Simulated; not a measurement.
# Cs2Cl6RePb, a composed functional +U: a self-consistent calculation at fixed positions

Program: an electronic-structure code (development build), plane waves with its own PAW datasets. The cell is a crystal's, with a point defect. It was generated, and needn't be a real material.

## Input

Lengths are in Å, energies in eV and positions fractional. Keys for the starting density, mixing and convergence are left out.

```yaml
crystal:
  lattice:
    - [-0.030771, 5.342242, 5.435429]
    - [5.200076, 0.151667, 5.252991]
    - [5.488468, 5.448197, -0.136725]
  atoms:
    - { symbol: Cs, position: [0.235766, 0.240651, 0.248728] }
    - { symbol: Cs, position: [0.779474, 0.72763, 0.766338] }
    - { symbol: Cl, position: [0.795981, 0.222294, 0.22343] }
    - { symbol: Cl, position: [0.211887, 0.782231, 0.246603] }
    - { symbol: Cl, position: [0.196191, 0.768678, 0.783568] }
    - { symbol: Cl, position: [0.769851, 0.232144, 0.756084] }
    - { symbol: Cl, position: [0.216642, 0.215325, 0.782105] }
    - { symbol: Cl, position: [0.763798, 0.773842, 0.226102] }
    - { symbol: Re, position: [0.992409, 0.035548, 0.975317] }
    - { symbol: Pb, position: [0.623039, 0.391931, 0.5208] }
kpoints:
  mp_grid: { grid: [3, 3, 3], shift: [0.0, 0.0, 0.0] }
magnetization:
  spin_polarized: false
scf:
  occupations: { method: fermi_dirac }
  lower_state_search: "off"
hamiltonian:
  pseudopotentials: { kind: paw }
  xc: { exchange: { pbe: 0.56, rpw86: 0.44 }, correlation: pbe }
  hubbard:
    projectors: all-electron-ortho-atomic
    sites: [{ species: Re, l: d, u_eff: 1.2 }]
basis:
  ecutwfc: 420
```

## Result

- Free energy: -40758.3276 eV per cell, -4075.8328 eV per atom (its zero depends on the PAW datasets)
- Energy extrapolated to zero smearing: -40758.2392 eV per cell
- Valence electrons: 89
- k-points at the start of the run: 14
- Spin: not polarised

Electrons near each atom are the smooth valence density's integral over a sphere (radii in Å: Cs 1.40, Cl 1.28, Re 1.40, Pb 1.40). The spheres may overlap, only waves up to 11 Å⁻¹ are summed, and the values aren't ionic charges.

| Atom | Electrons |
|---|---|
| Cs 1 | 6.67 |
| Cs 2 | 6.67 |
| Cl 3 | 6.33 |
| Cl 4 | 6.19 |
| Cl 5 | 6.24 |
| Cl 6 | 6.61 |
| Cl 7 | 6.38 |
| Cl 8 | 6.21 |
| Re 9 | 13.69 |
| Pb 10 | 12.23 |

Eigenvalues of the Hubbard occupation matrices (for one spin):

- Re 9 5d: 0.30 0.34 0.63 0.84 0.89

Long-wave Fourier components of the smooth valence density, as its integral over the cell times exp(-iG·r), in electrons:

| h k l | d, Å | Re | Im |
|---|---|---|---|
| 0 0 1 | 6.395 | 6.60 | 3.19 |
| 1 0 0 | 6.227 | 13.9 | 8.75 |
| 1 1 1 | 6.185 | 2.17 | 2.34 |
| 0 1 0 | 5.953 | 8.55 | -9.70 |
| 1 1 0 | 5.405 | 22.8 | -4.09 |
| 0 1 1 | 5.348 | 21.3 | 3.69 |
| 1 0 1 | 5.314 | 18.4 | -5.07 |
| 1 0 -1 | 3.920 | 18.8 | -7.27 |
| 1 1 2 | 3.865 | 18.3 | -1.78 |
| 2 1 1 | 3.810 | 14.6 | -8.94 |
| 0 1 -1 | 3.769 | 15.6 | 4.34 |
| 1 2 1 | 3.693 | 17.5 | 0.62 |
| 1 -1 0 | 3.681 | 11.2 | -8.02 |
| 0 1 2 | 3.322 | -2.44 | -2.48 |

This state isn't known to be the ground state.
